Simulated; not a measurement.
# Te2Ca2, PBE: a self-consistent calculation at fixed positions

Program: an electronic-structure code (development build), plane waves with its own PAW datasets. The cell is a crystal's, with a point defect. It was generated, and needn't be a real material.

## Input

Lengths are in Å, energies in eV and positions fractional. Keys for the starting density, mixing and convergence are left out.

```yaml
crystal:
  lattice:
    - [-3.152577, 0.051645, 3.174251]
    - [3.094771, -0.004042, 3.116445]
    - [-0.055687, 6.180191, 0.047603]
  atoms:
    - { symbol: Te, position: [0.920662, 0.925378, 0.040243] }
    - { symbol: Ca, position: [0.4358, 0.586987, 0.521251] }
    - { symbol: Te, position: [0.065694, 0.951532, 0.434635] }
    - { symbol: Ca, position: [0.468665, 0.514984, 0.964645] }
kpoints:
  mp_grid: { grid: [4, 4, 3], shift: [0.0, 0.0, 0.0] }
magnetization:
  spin_polarized: false
scf:
  occupations: { method: fermi_dirac }
  lower_state_search: "off"
hamiltonian:
  pseudopotentials: { kind: paw }
  xc: pbe
basis:
  ecutwfc: 420
```

## Result

- Free energy: -17592.5944 eV per cell, -4398.1486 eV per atom (its zero depends on the PAW datasets)
- Energy extrapolated to zero smearing: -17592.5409 eV per cell
- Valence electrons: 52
- k-points at the start of the run: 26
- Spin: not polarised

Electrons near each atom are the smooth valence density's integral over a sphere (radii in Å: Te 1.40, Ca 1.40). The spheres may overlap, only waves up to 11 Å⁻¹ are summed, and the values aren't ionic charges.

| Atom | Electrons |
|---|---|
| Te 1 | 14.32 |
| Ca 2 | 8.84 |
| Te 3 | 14.45 |
| Ca 4 | 8.59 |

Long-wave Fourier components of the smooth valence density, as its integral over the cell times exp(-iG·r), in electrons:

| h k l | d, Å | Re | Im |
|---|---|---|---|
| 0 0 1 | 6.179 | 0.55 | -5.99 |
| 1 0 0 | 4.473 | 8.20 | -3.38 |
| 0 1 0 | 4.392 | 9.21 | 13.7 |
| 1 0 1 | 3.664 | -0.03 | 1.94 |
| 1 0 -1 | 3.584 | -0.33 | 18.8 |
| 0 1 -1 | 3.583 | -2.87 | 7.65 |
| 0 1 1 | 3.576 | 1.01 | -9.54 |
| 1 1 0 | 3.145 | 26.8 | 6.68 |
| 1 -1 0 | 3.123 | 25.8 | 0.29 |
| 0 0 2 | 3.090 | 26.0 | 3.39 |
| 1 1 1 | 2.820 | -1.98 | 6.28 |
| 1 -1 1 | 2.807 | 1.29 | -0.48 |
| 1 1 -1 | 2.786 | -4.73 | 12.0 |
| 1 -1 -1 | 2.768 | 7.43 | 5.99 |

This state isn't known to be the ground state.
